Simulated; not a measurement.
# RbF3V, r2SCAN: a self-consistent calculation at fixed positions

Program: an electronic-structure code (development build), plane waves with its own PAW datasets. The cell is strained, with displaced atoms. It was generated, and needn't be a real material.

## Input

Lengths are in Å, energies in eV and positions fractional. Keys for the starting density, mixing and convergence are left out.

```yaml
crystal:
  lattice:
    - [4.132737, -0.091568, 0.008787]
    - [-0.091568, 4.249249, -0.043498]
    - [0.008787, -0.043498, 4.317441]
  atoms:
    - { symbol: Rb, position: [0.001909, 0.999878, 0.981328] }
    - { symbol: F, position: [0.486339, 0.521809, 0.981106] }
    - { symbol: F, position: [0.988086, 0.502781, 0.489923] }
    - { symbol: F, position: [0.486551, 0.99331, 0.499729] }
    - { symbol: V, position: [0.503584, 0.492827, 0.500138] }
kpoints:
  mp_grid: { grid: [4, 4, 4], shift: [0.0, 0.5, 0.5] }
magnetization:
  spin_polarized: false
scf:
  occupations: { method: methfessel_paxton, width: 0.0368 }
  lower_state_search: "off"
hamiltonian:
  pseudopotentials: { kind: paw }
  xc: r2scan
basis:
  ecutwfc: 500
```

## Result

- Free energy: -8628.3543 eV per cell, -1725.6709 eV per atom (its zero depends on the PAW datasets)
- Energy extrapolated to zero smearing: -8628.3545 eV per cell
- Valence electrons: 43
- k-points at the start of the run: 32
- Spin: not polarised

Electrons near each atom are the smooth valence density's integral over a sphere (radii in Å: Rb 1.40, F 0.96, V 1.40). The spheres may overlap, only waves up to 11 Å⁻¹ are summed, and the values aren't ionic charges.

| Atom | Electrons |
|---|---|
| Rb 1 | 7.48 |
| F 2 | 6.74 |
| F 3 | 6.75 |
| F 4 | 6.73 |
| V 5 | 12.14 |

Long-wave Fourier components of the smooth valence density, as its integral over the cell times exp(-iG·r), in electrons:

| h k l | d, Å | Re | Im |
|---|---|---|---|
| 0 0 1 | 4.317 | -10.5 | 1.05 |
| 0 1 0 | 4.245 | -10.4 | 0.79 |
| 1 0 0 | 4.130 | -10.4 | -0.44 |
| 0 1 -1 | 3.058 | 7.27 | 0.64 |
| 1 -1 0 | 3.027 | 6.97 | -0.14 |
| 0 1 1 | 2.997 | 6.93 | 0.97 |
| 1 0 1 | 2.989 | 7.08 | -1.18 |
| 1 0 -1 | 2.979 | 6.88 | -0.14 |
| 1 1 0 | 2.898 | 6.74 | -1.14 |
| 1 -1 1 | 2.498 | 10.2 | 3.48 |
| 1 -1 -1 | 2.459 | 10.4 | 0.94 |
| 1 1 -1 | 2.419 | 10.1 | -0.79 |
| 1 1 1 | 2.393 | 10.0 | 1.67 |
| 0 0 2 | 2.158 | 21.4 | 2.10 |

This state isn't known to be the ground state.
